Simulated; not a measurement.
# Os4Tb2, r2SCAN +U: a self-consistent calculation at fixed positions

Program: an electronic-structure code (development build), plane waves with its own PAW datasets. The cell is a known structure type with other elements put in, at an estimated volume. It was generated, and needn't be a real material.

## Input

Lengths are in Å, energies in eV and positions fractional. Keys for the starting density, mixing and convergence are left out.

```yaml
crystal:
  lattice:
    - [5.312484, 0.0, 0.0]
    - [-2.656242, 4.600747, 0.0]
    - [0.0, -3.067161, 4.355747]
  atoms:
    - { symbol: Os, position: [0.5, 0.0, 0.0] }
    - { symbol: Os, position: [0.0, 0.5, 0.0] }
    - { symbol: Os, position: [0.5, 0.5, 0.0] }
    - { symbol: Os, position: [0.5, 0.0, 0.5] }
    - { symbol: Tb, position: [0.125, 0.25, 0.375] }
    - { symbol: Tb, position: [0.875, 0.75, 0.625] }
kpoints:
  mp_grid: { grid: [4, 5, 4], shift: [0.5, 0.0, 0.5] }
magnetization:
  spin_polarized: false
scf:
  occupations: { method: fermi_dirac, width: 0.0407 }
hamiltonian:
  pseudopotentials: { kind: paw }
  xc: r2scan
  hubbard:
    projectors: all-electron-ortho-atomic
    sites:
      - { species: Os, l: d, u_eff: 3.28 }
      - { species: Tb, l: f, u_eff: 5.16 }
basis:
  ecutwfc: 500
```

## Result

- Free energy: -65479.6775 eV per cell, -10913.2796 eV per atom (its zero depends on the PAW datasets)
- Energy extrapolated to zero smearing: -65479.6698 eV per cell
- Valence electrons: 102
- k-points at the start of the run: 40 (the crystal's symmetry wasn't imposed)
- Spin: not polarised

Electrons near each atom are the smooth valence density's integral over a sphere (radii in Å: Os 1.40, Tb 1.40). The spheres may overlap, only waves up to 11 Å⁻¹ are summed, and the values aren't ionic charges.

| Atom | Electrons |
|---|---|
| Os 1 | 15.12 |
| Os 2 | 15.12 |
| Os 3 | 15.12 |
| Os 4 | 15.12 |
| Tb 5 | 16.83 |
| Tb 6 | 16.83 |

Eigenvalues of the Hubbard occupation matrices (for one spin):

- Os 1 5d: 0.61 0.61 0.76 0.77 0.78
- Os 2 5d: 0.61 0.61 0.75 0.77 0.78
- Os 3 5d: 0.60 0.61 0.76 0.77 0.78
- Os 4 5d: 0.61 0.61 0.75 0.77 0.78
- Tb 5 4f: 0.01 0.01 0.01 1.00 1.00 1.00 1.00
- Tb 6 4f: 0.01 0.01 0.01 1.00 1.00 1.00 1.00

Long-wave Fourier components of the smooth valence density, as the integral over the cell of the density times exp(-iG·r), in electrons:

| h k l | d, Å | Re | Im |
|---|---|---|---|
| 0 0 1 | 4.356 | 3.74 | 0.00 |
| 1 0 0 | 4.340 | -3.73 | 0.00 |
| 1 -1 0 | 4.340 | -3.73 | 0.00 |
| 0 1 -1 | 4.340 | -3.73 | 0.00 |
| 1 0 1 | 2.664 | -20.6 | 0.00 |
| 1 -1 -1 | 2.664 | -20.6 | 0.00 |
| 0 1 -2 | 2.664 | -20.6 | 0.00 |
| 1 1 -1 | 2.656 | 20.5 | 0.00 |
| 1 -2 1 | 2.656 | 20.5 | 0.00 |
| 2 -1 0 | 2.656 | 20.5 | 0.00 |
| 0 1 1 | 2.272 | -25.3 | 0.00 |
| 1 -1 2 | 2.272 | -25.3 | 0.00 |
| 1 0 -2 | 2.272 | -25.3 | 0.00 |
| 1 1 0 | 2.268 | -25.3 | 0.00 |

This state isn't known to be the ground state. Spin polarisation was switched off, and a magnetic state may lie much lower.
